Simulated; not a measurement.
# O4PrClBi2, PBE: a self-consistent calculation at fixed positions

Program: an electronic-structure code (development build), plane waves with its own PAW datasets. The cell is strained, with displaced atoms. It was generated, and needn't be a real material.

## Input

Lengths are in Å, energies in eV and positions fractional. Keys for the starting density, mixing and convergence are left out.

```yaml
crystal:
  lattice:
    - [3.980876, 0.000484, 0.001803]
    - [0.000484, 3.976495, 0.000735]
    - [0.004141, 0.001688, 9.138436]
  atoms:
    - { symbol: O, position: [0.45312, 0.007151, 0.840116] }
    - { symbol: O, position: [0.989903, 0.486696, 0.837425] }
    - { symbol: O, position: [0.515506, 0.019308, 0.145282] }
    - { symbol: O, position: [0.003864, 0.508958, 0.172253] }
    - { symbol: Pr, position: [0.990944, 0.021494, 0.992898] }
    - { symbol: Cl, position: [0.983557, 0.989456, 0.503013] }
    - { symbol: Bi, position: [0.524849, 0.455552, 0.723817] }
    - { symbol: Bi, position: [0.517873, 0.488953, 0.280747] }
kpoints:
  mp_grid: { grid: [5, 5, 2], shift: [0.0, 0.0, 0.0] }
magnetization:
  spin_polarized: false
scf:
  occupations: { method: fermi_dirac }
  lower_state_search: "off"
hamiltonian:
  pseudopotentials: { kind: paw }
  xc: pbe
basis:
  ecutwfc: 420
```

## Result

- Free energy: -35081.7158 eV per cell, -4385.2145 eV per atom (its zero depends on the PAW datasets)
- Energy extrapolated to zero smearing: -35081.4720 eV per cell
- Valence electrons: 74
- k-points at the start of the run: 26
- Spin: not polarised

Electrons near each atom are the smooth valence density's integral over a sphere (radii in Å: O 0.95, Pr 1.40, Cl 1.28, Bi 1.40). The spheres may overlap, only waves up to 11 Å⁻¹ are summed, and the values aren't ionic charges.

| Atom | Electrons |
|---|---|
| O 1 | 5.70 |
| O 2 | 5.70 |
| O 3 | 5.65 |
| O 4 | 5.66 |
| Pr 5 | 10.44 |
| Cl 6 | 6.16 |
| Bi 7 | 12.77 |
| Bi 8 | 12.67 |

Long-wave Fourier components of the smooth valence density, as the integral over the cell of the density times exp(-iG·r), in electrons:

| h k l | d, Å | Re | Im |
|---|---|---|---|
| 0 0 1 | 9.138 | 12.7 | 0.82 |
| 0 0 2 | 4.569 | -15.5 | 1.11 |
| 1 0 0 | 3.981 | -6.87 | 2.77 |
| 0 1 0 | 3.977 | -6.96 | -5.12 |
| 1 0 1 | 3.651 | 6.23 | -0.74 |
| 1 0 -1 | 3.648 | 4.59 | -0.97 |
| 0 1 1 | 3.647 | 8.99 | -0.18 |
| 0 1 -1 | 3.646 | 4.51 | -2.44 |
| 0 0 3 | 3.046 | -7.62 | 0.25 |
| 1 0 2 | 3.003 | 23.3 | -0.20 |
| 0 1 2 | 3.000 | 24.8 | 1.55 |
| 1 0 -2 | 3.000 | 20.7 | -1.50 |
| 0 1 -2 | 2.999 | 25.2 | 2.89 |
| 1 1 0 | 2.814 | 5.77 | 0.29 |

This state isn't known to be the ground state. Spin polarisation was switched off, and a magnetic state may lie much lower.
